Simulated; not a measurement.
# Br13I2NLi6K4Se2, a composed functional: a self-consistent calculation at fixed positions

Program: an electronic-structure code (development build), plane waves with its own PAW datasets. The cell is a stack of two films. It was generated, and needn't be a real material.

## Input

Lengths are in Å, energies in eV and positions fractional. Keys for the starting density, mixing and convergence are left out.

```yaml
crystal:
  lattice:
    - [6.773132, 0.013948, -0.064051]
    - [-3.374486, 6.07535, 0.07768]
    - [-0.169865, 0.139804, 18.038459]
  atoms:
    - { symbol: Br, position: [0.581462, 0.458996, 0.184654] }
    - { symbol: I, position: [0.914641, 0.120413, 0.120886] }
    - { symbol: I, position: [0.235043, 0.778355, 0.243357] }
    - { symbol: "N", position: [0.253592, 0.789635, 0.060429] }
    - { symbol: Li, position: [0.373654, 0.67126, 0.104522] }
    - { symbol: Li, position: [0.134177, 0.551168, 0.007131] }
    - { symbol: Li, position: [0.135794, 0.917124, 0.006102] }
    - { symbol: Li, position: [0.375563, 0.039402, 0.106264] }
    - { symbol: Li, position: [0.507607, 0.910829, 0.007166] }
    - { symbol: Li, position: [0.002908, 0.667191, 0.101198] }
    - { symbol: K, position: [0.228043, 0.578369, 0.527395] }
    - { symbol: K, position: [0.886495, 0.908902, 0.897385] }
    - { symbol: K, position: [0.905468, 0.931178, 0.352775] }
    - { symbol: K, position: [0.559449, 0.238374, 0.711397] }
    - { symbol: Se, position: [0.562402, 0.235593, 0.438668] }
    - { symbol: Se, position: [0.247405, 0.586659, 0.803415] }
    - { symbol: Br, position: [0.741417, 0.103809, 0.532336] }
    - { symbol: Br, position: [0.415705, 0.420329, 0.895249] }
    - { symbol: Br, position: [0.879963, 0.414774, 0.349888] }
    - { symbol: Br, position: [0.56373, 0.75887, 0.715896] }
    - { symbol: Br, position: [0.412776, 0.417537, 0.350586] }
    - { symbol: Br, position: [0.078724, 0.750613, 0.710226] }
    - { symbol: Br, position: [0.249858, 0.108142, 0.531606] }
    - { symbol: Br, position: [0.905686, 0.425315, 0.895282] }
    - { symbol: Br, position: [0.723034, 0.580635, 0.52845] }
    - { symbol: Br, position: [0.393584, 0.910379, 0.891292] }
    - { symbol: Br, position: [0.392834, 0.921767, 0.350654] }
    - { symbol: Br, position: [0.091007, 0.257316, 0.716286] }
kpoints:
  mp_grid: { grid: [3, 3, 1], shift: [0.5, 0.0, 0.0] }
magnetization:
  spin_polarized: false
scf:
  occupations: { method: gaussian, width: 0.054 }
  lower_state_search: "off"
hamiltonian:
  pseudopotentials: { kind: paw }
  xc: { exchange: { pbe: 0.37, rpbe: 0.63 }, correlation: lyp }
basis:
  ecutwfc: 420
```

## Result

- Free energy: -70003.3501 eV per cell, -2500.1196 eV per atom (its zero depends on the PAW datasets)
- Energy extrapolated to zero smearing: -70003.3427 eV per cell
- Valence electrons: 216
- k-points at the start of the run: 5
- Spin: not polarised

Electrons near each atom are the smooth valence density's integral over a sphere (radii in Å: Br 1.40, I 1.40, N 1.02, Li 1.40, K 1.40, Se 1.40). The spheres may overlap, only waves up to 11 Å⁻¹ are summed, and the values aren't ionic charges.

| Atom | Electrons |
|---|---|
| Br 1 | 6.05 |
| I 2 | 15.07 |
| I 3 | 15.38 |
| N 4 | 5.15 |
| Li 5 | 3.87 |
| Li 6 | 3.50 |
| Li 7 | 3.45 |
| Li 8 | 3.35 |
| Li 9 | 3.57 |
| Li 10 | 3.62 |
| K 11 | 7.80 |
| K 12 | 7.81 |
| K 13 | 7.79 |
| K 14 | 7.80 |
| Se 15 | 15.04 |
| Se 16 | 14.95 |
| Br 17 | 6.12 |
| Br 18 | 6.12 |
| Br 19 | 6.14 |
| Br 20 | 6.08 |
| Br 21 | 6.14 |
| Br 22 | 6.07 |
| Br 23 | 6.12 |
| Br 24 | 6.15 |
| Br 25 | 6.08 |
| Br 26 | 6.22 |
| Br 27 | 6.49 |
| Br 28 | 6.07 |

Long-wave Fourier components of the smooth valence density, as its integral over the cell times exp(-iG·r), in electrons:

| h k l | d, Å | Re | Im |
|---|---|---|---|
| 0 0 1 | 18.035 | -3.36 | -4.80 |
| 0 0 2 | 9.017 | -6.80 | 16.1 |
| 0 1 0 | 6.082 | 0.66 | 7.12 |
| 0 0 3 | 6.011 | -20.0 | -18.9 |
| 1 0 0 | 5.928 | -4.72 | -24.4 |
| 1 -1 0 | 5.906 | -30.0 | 1.85 |
| 0 1 1 | 5.790 | 4.40 | 3.47 |
| 0 1 -1 | 5.736 | 6.50 | 38.5 |
| 1 -1 -1 | 5.653 | 12.8 | 16.3 |
| 1 0 -1 | 5.646 | 14.2 | -9.81 |
| 1 0 1 | 5.616 | 25.6 | -14.6 |
| 1 -1 1 | 5.574 | -16.3 | 25.8 |
| 0 1 2 | 5.078 | 10.4 | -30.0 |
| 0 1 -2 | 5.007 | 11.1 | -8.08 |

This state isn't known to be the ground state.
